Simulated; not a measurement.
# Rh3Ta, a composed functional: a self-consistent calculation at fixed positions

Program: an electronic-structure code (development build), plane waves with its own PAW datasets. The cell is strained, with displaced atoms. It was generated, and needn't be a real material.

## Input

Lengths are in Å, energies in eV and positions fractional. Keys for the starting density, mixing and convergence are left out.

```yaml
crystal:
  lattice:
    - [3.90255, -0.000734, 0.00021]
    - [-0.000734, 3.902945, 0.000453]
    - [0.00021, 0.000453, 3.903484]
  atoms:
    - { symbol: Rh, position: [0.983776, 0.519788, 0.531348] }
    - { symbol: Rh, position: [0.510529, 0.976258, 0.526117] }
    - { symbol: Rh, position: [0.488861, 0.481251, 0.009508] }
    - { symbol: Ta, position: [0.971609, 0.984083, 0.957324] }
kpoints:
  mp_grid: { grid: [5, 5, 5], shift: [0.5, 0.5, 0.5] }
magnetization:
  spin_polarized: false
scf:
  occupations: { method: fermi_dirac }
  lower_state_search: "off"
hamiltonian:
  pseudopotentials: { kind: paw }
  xc: { exchange: { rpbe: 0.26, slater: 0.74 }, correlation: pbe }
basis:
  ecutwfc: 420
```

## Result

- Free energy: -28517.4134 eV per cell, -7129.3534 eV per atom (its zero depends on the PAW datasets)
- Energy extrapolated to zero smearing: -28517.3655 eV per cell
- Valence electrons: 64
- k-points at the start of the run: 63
- Spin: not polarised

Electrons near each atom are the smooth valence density's integral over a sphere (radii in Å: Rh 1.40, Ta 1.40). The spheres may overlap, only waves up to 11 Å⁻¹ are summed, and the values aren't ionic charges.

| Atom | Electrons |
|---|---|
| Rh 1 | 16.52 |
| Rh 2 | 16.52 |
| Rh 3 | 16.42 |
| Ta 4 | 11.40 |

Long-wave Fourier components of the smooth valence density, as its integral over the cell times exp(-iG·r), in electrons:

| h k l | d, Å | Re | Im |
|---|---|---|---|
| 0 0 1 | 3.904 | -4.25 | 6.12 |
| 0 1 0 | 3.903 | -4.36 | 2.83 |
| 1 0 0 | 3.902 | -4.50 | 2.77 |
| 0 1 1 | 2.760 | -4.92 | -1.41 |
| 1 -1 0 | 2.760 | -3.57 | -0.12 |
| 1 0 1 | 2.760 | -4.83 | 1.16 |
| 1 0 -1 | 2.760 | -3.57 | -3.78 |
| 0 1 -1 | 2.760 | -3.49 | -5.10 |
| 1 1 0 | 2.759 | -4.40 | 2.91 |
| 1 -1 -1 | 2.254 | 26.9 | 2.10 |
| 1 -1 1 | 2.254 | 26.8 | -2.06 |
| 1 1 1 | 2.253 | 26.8 | 0.86 |
| 1 1 -1 | 2.253 | 27.1 | 5.23 |
| 0 0 2 | 1.952 | 20.9 | -3.61 |

This state isn't known to be the ground state.
